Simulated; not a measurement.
# Re3LaB2, a composed functional: a self-consistent calculation at fixed positions

Program: an electronic-structure code (development build), plane waves with its own PAW datasets. The cell is a known structure type with other elements put in, at an estimated volume. It was generated, and needn't be a real material.

## Input

Lengths are in Å, energies in eV and positions fractional. Keys for the starting density, mixing and convergence are left out.

```yaml
crystal:
  lattice:
    - [5.568802, 0.0, 0.0]
    - [-2.784401, 4.822727, 0.0]
    - [0.0, 0.0, 3.190153]
  atoms:
    - { symbol: Re, position: [0.5, 0.0, 0.5] }
    - { symbol: Re, position: [0.5, 0.5, 0.5] }
    - { symbol: Re, position: [0.0, 0.5, 0.5] }
    - { symbol: La, position: [0.0, 0.0, 0.0] }
    - { symbol: B, position: [0.3333, 0.6667, 0.0] }
    - { symbol: B, position: [0.6666, 0.3333, 0.0] }
kpoints:
  mp_grid: { grid: [2, 2, 3], shift: [0, 0, 0] }
magnetization:
  spin_polarized: false
scf:
  occupations: { method: cold, width: 0.0925 }
hamiltonian:
  pseudopotentials: { kind: paw }
  xc:
    exchange: pbe
    correlation: pbe
    exx: [{ coeff: 0.218, omega: 0.547 }, { coeff: 0.096 }]
basis:
  ecutwfc: 420
```

## Result

The hybrid ran on the mesh above. Its free energy and density were then corrected to a 4×4×6 mesh, by adding the change that a PBE run showed between the two meshes.

- Free energy: -39170.0035 eV per cell, -6528.3339 eV per atom (its zero depends on the PAW datasets)
- Valence electrons: 62
- k-points at the start of the run: 6
- Spin: not polarised

Electrons near each atom are the smooth valence density's integral over a sphere (radii in Å: Re 1.40, La 1.40, B 1.15). The spheres may overlap, only waves up to 11 Å⁻¹ are summed, and the values aren't ionic charges.

| Atom | Electrons |
|---|---|
| Re 1 | 13.88 |
| Re 2 | 13.88 |
| Re 3 | 13.88 |
| La 4 | 8.40 |
| B 5 | 3.20 |
| B 6 | 3.20 |

Long-wave Fourier components of the smooth valence density, as its integral over the cell times exp(-iG·r), in electrons:

| h k l | d, Å | Re | Im |
|---|---|---|---|
| 0 1 0 | 4.823 | -6.72 | 0.00 |
| 1 0 0 | 4.823 | -6.72 | 0.00 |
| 1 -1 0 | 4.823 | -6.72 | 0.00 |
| 0 0 1 | 3.190 | -18.6 | 0.00 |
| 1 1 0 | 2.784 | -1.74 | 0.00 |
| 1 -2 0 | 2.784 | -1.74 | 0.00 |
| 2 -1 0 | 2.784 | -1.75 | 0.00 |
| 0 1 1 | 2.661 | 9.11 | 0.00 |
| 0 1 -1 | 2.661 | 9.11 | 0.00 |
| 1 0 1 | 2.661 | 9.11 | 0.00 |
| 1 0 -1 | 2.661 | 9.11 | 0.00 |
| 1 -1 1 | 2.661 | 9.11 | 0.00 |
| 1 -1 -1 | 2.661 | 9.11 | 0.00 |
| 0 2 0 | 2.411 | 20.0 | 0.00 |

This state isn't known to be the ground state.
